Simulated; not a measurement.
# Ba2Sb2Hf2, a composed functional: a self-consistent calculation at fixed positions

Program: an electronic-structure code (development build), plane waves with its own PAW datasets. The cell is a known structure type with other elements put in, then strained and with its atoms displaced. It was generated, and needn't be a real material.

## Input

Lengths are in Å, energies in eV and positions fractional. Keys for the starting density, mixing and convergence are left out.

```yaml
crystal:
  lattice:
    - [5.127781, -0.052915, -0.00737]
    - [-2.609716, 4.559292, -0.011069]
    - [-0.013563, -0.031352, 9.471439]
  atoms:
    - { symbol: Ba, position: [0.027915, 0.029899, 0.033169] }
    - { symbol: Ba, position: [0.999141, 0.952108, 0.517058] }
    - { symbol: Sb, position: [0.717008, 0.331269, 0.269537] }
    - { symbol: Sb, position: [0.280006, 0.611234, 0.72772] }
    - { symbol: Hf, position: [0.280335, 0.690876, 0.277093] }
    - { symbol: Hf, position: [0.666864, 0.299144, 0.774735] }
kpoints:
  mp_grid: { grid: [4, 4, 2], shift: [0.5, 0.0, 0.5] }
magnetization:
  spin_polarized: false
scf:
  occupations: { method: fermi_dirac, width: 0.0646 }
  lower_state_search: "off"
hamiltonian:
  pseudopotentials: { kind: paw }
  xc: { exchange: { b88: 0.34, slater: 0.66 }, correlation: pbesol }
basis:
  ecutwfc: 420
```

## Result

- Free energy: -55417.6482 eV per cell, -9236.2747 eV per atom (its zero depends on the PAW datasets)
- Energy extrapolated to zero smearing: -55417.5821 eV per cell
- Valence electrons: 102
- k-points at the start of the run: 16
- Spin: not polarised

Electrons near each atom are the smooth valence density's integral over a sphere (radii in Å: Ba 1.40, Sb 1.40, Hf 1.40). The spheres may overlap, only waves up to 11 Å⁻¹ are summed, and the values aren't ionic charges.

| Atom | Electrons |
|---|---|
| Ba 1 | 7.35 |
| Ba 2 | 7.38 |
| Sb 3 | 13.29 |
| Sb 4 | 13.17 |
| Hf 5 | 23.96 |
| Hf 6 | 23.79 |

Long-wave Fourier components of the smooth valence density, as its integral over the cell times exp(-iG·r), in electrons:

| h k l | d, Å | Re | Im |
|---|---|---|---|
| 0 0 1 | 9.471 | -4.21 | -0.86 |
| 0 0 2 | 4.736 | -52.1 | 9.55 |
| 0 1 0 | 4.532 | -17.4 | -2.43 |
| 1 -1 0 | 4.502 | -35.3 | -3.52 |
| 1 0 0 | 4.424 | -7.39 | -3.49 |
| 0 1 -1 | 4.099 | -18.8 | -6.22 |
| 0 1 1 | 4.078 | 23.1 | -10.9 |
| 1 -1 1 | 4.067 | 11.7 | 2.88 |
| 1 -1 -1 | 4.065 | -6.28 | -8.83 |
| 1 0 -1 | 4.017 | 15.4 | 11.9 |
| 1 0 1 | 3.999 | -16.4 | -1.18 |
| 0 1 -2 | 3.285 | 27.1 | 8.57 |
| 1 -1 2 | 3.264 | 49.4 | -11.0 |
| 0 1 2 | 3.264 | 33.4 | -2.21 |

This state isn't known to be the ground state.
